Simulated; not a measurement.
# N6Th3Li6, PBE: a self-consistent calculation at fixed positions

Program: an electronic-structure code (development build), plane waves with its own PAW datasets. The cell matches entry 1527914 of the Crystallography Open Database, at 0.990 times its volume per atom.

## Input

Lengths are in Å, energies in eV and positions fractional. Keys for the starting density, mixing and convergence are left out.

```yaml
crystal:
  lattice:
    - [3.188346, 5.522377, 0.0]
    - [-3.188346, 5.522377, 0.0]
    - [0.0, 0.0, 5.528526]
  atoms:
    - { symbol: "N", position: [0.34, 0.67, 0.27] }
    - { symbol: "N", position: [0.99, 0.34, 0.27] }
    - { symbol: "N", position: [0.67, 0.99, 0.27] }
    - { symbol: "N", position: [0.66, 0.33, 0.73] }
    - { symbol: "N", position: [0.01, 0.66, 0.73] }
    - { symbol: "N", position: [0.33, 0.01, 0.73] }
    - { symbol: Th, position: [0.0, 0.0, 0.0] }
    - { symbol: Th, position: [0.3333, 0.3334, 0.02] }
    - { symbol: Th, position: [0.6667, 0.6666, 0.98] }
    - { symbol: Li, position: [0.35, 0.68, 0.63] }
    - { symbol: Li, position: [0.97, 0.35, 0.63] }
    - { symbol: Li, position: [0.68, 0.97, 0.63] }
    - { symbol: Li, position: [0.65, 0.32, 0.37] }
    - { symbol: Li, position: [0.03, 0.65, 0.37] }
    - { symbol: Li, position: [0.32, 0.03, 0.37] }
kpoints:
  mp_grid: { grid: [3, 3, 3], shift: [0.0, 0.0, 0.0] }
magnetization:
  spin_polarized: false
scf:
  occupations: { method: fermi_dirac }
  lower_state_search: "off"
hamiltonian:
  pseudopotentials: { kind: paw }
  xc: pbe
basis:
  ecutwfc: 420
```

## Result

- Free energy: -43245.5191 eV per cell, -2883.0346 eV per atom (its zero depends on the PAW datasets)
- Energy extrapolated to zero smearing: -43245.5189 eV per cell
- Valence electrons: 84
- k-points at the start of the run: 14
- Spin: not polarised

Electrons near each atom are the smooth valence density's integral over a sphere (radii in Å: N 1.02, Th 1.40, Li 1.40). The spheres may overlap, only waves up to 11 Å⁻¹ are summed, and the values aren't ionic charges.

| Atom | Electrons |
|---|---|
| N 1 | 4.75 |
| N 2 | 4.75 |
| N 3 | 4.75 |
| N 4 | 4.75 |
| N 5 | 4.75 |
| N 6 | 4.75 |
| Th 7 | 8.59 |
| Th 8 | 8.62 |
| Th 9 | 8.62 |
| Li 10 | 3.43 |
| Li 11 | 3.43 |
| Li 12 | 3.43 |
| Li 13 | 3.43 |
| Li 14 | 3.43 |
| Li 15 | 3.43 |

Long-wave Fourier components of the smooth valence density, as its integral over the cell times exp(-iG·r), in electrons:

| h k l | d, Å | Re | Im |
|---|---|---|---|
| 0 0 1 | 5.529 | 11.0 | 0.00 |
| 0 1 0 | 5.522 | -0.35 | 0.00 |
| 1 0 0 | 5.522 | -0.34 | 0.00 |
| 1 1 0 | 5.522 | -0.34 | 0.00 |
| 0 1 1 | 3.907 | -1.24 | 0.00 |
| 0 1 -1 | 3.907 | 1.54 | 0.00 |
| 1 0 1 | 3.907 | -1.24 | 0.00 |
| 1 0 -1 | 3.907 | 1.54 | 0.00 |
| 1 1 1 | 3.907 | 1.54 | 0.00 |
| 1 1 -1 | 3.907 | -1.24 | 0.00 |
| 1 -1 0 | 3.188 | -3.87 | 0.00 |
| 1 2 0 | 3.188 | -3.87 | 0.00 |
| 2 1 0 | 3.188 | -3.87 | 0.00 |
| 0 0 2 | 2.764 | -9.89 | 0.00 |

This state isn't known to be the ground state.
